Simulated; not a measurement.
# Na2F2Pd, PBE with spin-orbit coupling: a self-consistent calculation at fixed positions

Program: an electronic-structure code (development build), plane waves with its own PAW datasets. The cell is a known structure type with other elements put in, at an estimated volume. It was generated, and needn't be a real material.

## Input

Lengths are in Å, energies in eV and positions fractional. Keys for the starting density, mixing and convergence are left out.

```yaml
crystal:
  lattice:
    - [0.0, 3.153075, 0.0]
    - [4.63509, 0.0, 0.0]
    - [2.317545, 1.576537, -4.846374]
  atoms:
    - { symbol: Na, position: [0.32, 0.32, 0.36] }
    - { symbol: Na, position: [0.68, 0.68, 0.64] }
    - { symbol: F, position: [0.36, 0.86, 0.28] }
    - { symbol: F, position: [0.64, 0.14, 0.72] }
    - { symbol: Pd, position: [0.0, 0.0, 0.0] }
kpoints:
  mp_grid: { grid: [6, 4, 4], shift: [0.0, 0.0, 0.5] }
magnetization:
  noncollinear: true
  spin_orbit: true
scf:
  occupations: { method: fermi_dirac }
hamiltonian:
  pseudopotentials: { kind: paw_fr }
  xc: pbe
basis:
  ecutwfc: 420
```

## Result

- Free energy: -11564.5944 eV per cell, -2312.9189 eV per atom (its zero depends on the PAW datasets)
- Energy extrapolated to zero smearing: -11564.5572 eV per cell
- Valence electrons: 50
- k-points at the start of the run: 96 (the crystal's symmetry wasn't imposed)
- Spin: spinor wavefunctions, with every site's spin moment under 0.01 μB

Electrons near each atom are the smooth valence density's integral over a sphere (radii in Å: Na 1.40, F 0.96, Pd 1.40). The spheres may overlap, only waves up to 11 Å⁻¹ are summed, and the values aren't ionic charges.

| Atom | Electrons |
|---|---|
| Na 1 | 8.39 |
| Na 2 | 8.39 |
| F 3 | 6.75 |
| F 4 | 6.75 |
| Pd 5 | 17.48 |

Long-wave Fourier components of the smooth valence density, as its integral over the cell times exp(-iG·r), in electrons:

| h k l | d, Å | Re | Im |
|---|---|---|---|
| 0 0 1 | 4.846 | 2.89 | 0.00 |
| 0 1 0 | 4.182 | 15.7 | 0.00 |
| 0 1 1 | 4.182 | 15.7 | 0.00 |
| 1 0 0 | 2.998 | -0.79 | 0.00 |
| 1 0 1 | 2.998 | -0.79 | 0.00 |
| 0 1 -1 | 2.651 | 13.7 | 0.00 |
| 0 1 2 | 2.651 | 13.7 | 0.00 |
| 1 1 1 | 2.607 | 12.8 | 0.00 |
| 1 -1 0 | 2.607 | 12.8 | 0.00 |
| 0 0 2 | 2.423 | -1.44 | 0.00 |
| 0 2 1 | 2.317 | 29.9 | 0.00 |
| 1 1 0 | 2.296 | 3.34 | 0.00 |
| 1 -1 -1 | 2.296 | 3.34 | 0.00 |
| 1 1 2 | 2.296 | 3.34 | 0.00 |

This state isn't known to be the ground state.
